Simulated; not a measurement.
# W2Mg2, r2SCAN: a self-consistent calculation at fixed positions

Program: an electronic-structure code (development build), plane waves with its own PAW datasets. The cell is disordered. It was generated, and needn't be a real material.

## Input

Lengths are in Å, energies in eV and positions fractional. Keys for the starting density, mixing and convergence are left out.

```yaml
crystal:
  lattice:
    - [5.266604, 0.545567, -1.66277]
    - [0.125295, 5.371418, 0.325121]
    - [0.228545, -0.99905, 4.892578]
  atoms:
    - { symbol: W, position: [0.269418, 0.662317, 0.673988] }
    - { symbol: W, position: [0.694908, 0.506794, 0.269948] }
    - { symbol: Mg, position: [0.299692, 0.091816, 0.274042] }
    - { symbol: Mg, position: [0.774525, 0.98803, 0.844691] }
kpoints:
  mp_grid: { grid: [4, 4, 4], shift: [0.5, 0.5, 0.0] }
magnetization:
  spin_polarized: false
scf:
  occupations: { method: cold, width: 0.0195 }
  lower_state_search: "off"
hamiltonian:
  pseudopotentials: { kind: paw }
  xc: r2scan
basis:
  ecutwfc: 500
```

## Result

- Free energy: -24635.1182 eV per cell, -6158.7796 eV per atom (its zero depends on the PAW datasets)
- Energy extrapolated to zero smearing: -24635.1182 eV per cell
- Valence electrons: 48
- k-points at the start of the run: 32
- Spin: not polarised

Electrons near each atom are the smooth valence density's integral over a sphere (radii in Å: W 1.40, Mg 1.40). The spheres may overlap, only waves up to 11 Å⁻¹ are summed, and the values aren't ionic charges.

| Atom | Electrons |
|---|---|
| W 1 | 11.73 |
| W 2 | 11.72 |
| Mg 3 | 8.63 |
| Mg 4 | 8.63 |

Long-wave Fourier components of the smooth valence density, as its integral over the cell times exp(-iG·r), in electrons:

| h k l | d, Å | Re | Im |
|---|---|---|---|
| 1 0 0 | 5.332 | -6.52 | -0.29 |
| 0 1 0 | 5.318 | -1.18 | 5.95 |
| 0 0 1 | 4.781 | -2.78 | -2.45 |
| 1 0 -1 | 4.131 | -1.48 | 3.19 |
| 1 1 0 | 3.900 | 5.71 | -2.12 |
| 0 1 -1 | 3.781 | 17.7 | -7.35 |
| 1 -1 0 | 3.644 | 0.27 | -2.54 |
| 1 1 -1 | 3.536 | 19.3 | -6.25 |
| 0 1 1 | 3.366 | -4.03 | 1.87 |
| 1 0 1 | 3.174 | 2.83 | 12.5 |
| 1 -1 -1 | 3.044 | 26.0 | 11.9 |
| 1 -1 1 | 2.771 | -18.9 | -3.77 |
| 1 1 1 | 2.682 | -19.4 | 12.6 |
| 2 0 0 | 2.666 | -22.4 | 3.47 |

This state isn't known to be the ground state.
